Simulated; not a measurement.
# Ti2Se2, r2SCAN +U: a self-consistent calculation at fixed positions

Program: an electronic-structure code (development build), plane waves with its own PAW datasets. The cell is a known structure type with other elements put in, at an estimated volume. It was generated, and needn't be a real material.

## Input

Lengths are in Å, energies in eV and positions fractional. Keys for the starting density, mixing and convergence are left out.

```yaml
crystal:
  lattice:
    - [5.43745937, 2.71872969, 2.71872969]
    - [2.71872969, 5.43745937, 2.71872969]
    - [2.71872969, 2.71872969, 5.43745937]
  atoms:
    - { symbol: Ti, position: [0.0, 0.0, 0.0], spin: 2.0 }
    - { symbol: Ti, position: [0.5, 0.5, 0.5], spin: -2.0 }
    - { symbol: Se, position: [0.25, 0.25, 0.25] }
    - { symbol: Se, position: [0.75, 0.75, 0.75] }
kpoints:
  mp_grid: { grid: [6, 6, 6], shift: [0.0, 0.0, 0.0] }
magnetization:
  spin_polarized: true
scf:
  occupations: { method: fermi_dirac, width: 0.025 }
hamiltonian:
  pseudopotentials: { kind: paw }
  xc: r2scan
  hubbard:
    projectors: all-electron-ortho-atomic
    sites: [{ species: Ti, l: d, u_eff: 2.99 }]
basis:
  ecutwfc: 500
```

## Result

- Free energy: -15966.8380 eV per cell, -3991.7095 eV per atom (its zero depends on the PAW datasets)
- Energy extrapolated to zero smearing: -15966.8380 eV per cell
- Valence electrons: 56
- k-points at the start of the run: 112 (the crystal's symmetry wasn't imposed)
- Spin: collinear
- Total spin moment of the cell: about 0.0 μB

Electrons near each atom are the smooth valence density's integral over a sphere (radii in Å: Ti 1.40, Se 1.40). The spheres may overlap, only waves up to 11 Å⁻¹ are summed, and the values aren't ionic charges. The spin moments are the program's own, from other spheres that don't overlap.

| Atom | Electrons | Spin moment, μB |
|---|---|---|
| Ti 1 | 10.73 | 1.63 |
| Ti 2 | 10.73 | -1.63 |
| Se 3 | 15.32 | 0.00 |
| Se 4 | 15.32 | 0.00 |

Long-wave Fourier components of the smooth valence density, as the integral over the cell of the density times exp(-iG·r), in electrons:

| h k l | d, Å | Re | Im |
|---|---|---|---|
| 2 2 2 | 3.139 | -7.48 | 0.00 |
| 0 1 1 | 3.139 | -7.49 | 0.00 |
| 1 0 1 | 3.139 | -7.49 | 0.00 |
| 1 1 0 | 3.139 | -7.40 | 0.00 |
| 1 1 2 | 2.719 | 33.9 | 0.00 |
| 1 2 1 | 2.719 | 34.0 | 0.00 |
| 2 1 1 | 2.719 | 34.0 | 0.00 |
| 3 3 2 | 1.922 | 24.4 | 0.00 |
| 2 3 3 | 1.922 | 24.1 | 0.00 |
| 3 2 3 | 1.922 | 24.1 | 0.00 |
| 0 1 -1 | 1.922 | 24.5 | 0.00 |
| 1 0 -1 | 1.922 | 24.5 | 0.00 |
| 1 -1 0 | 1.922 | 24.1 | 0.00 |
| 3 3 4 | 1.639 | -5.37 | 0.00 |

This state isn't known to be the ground state.
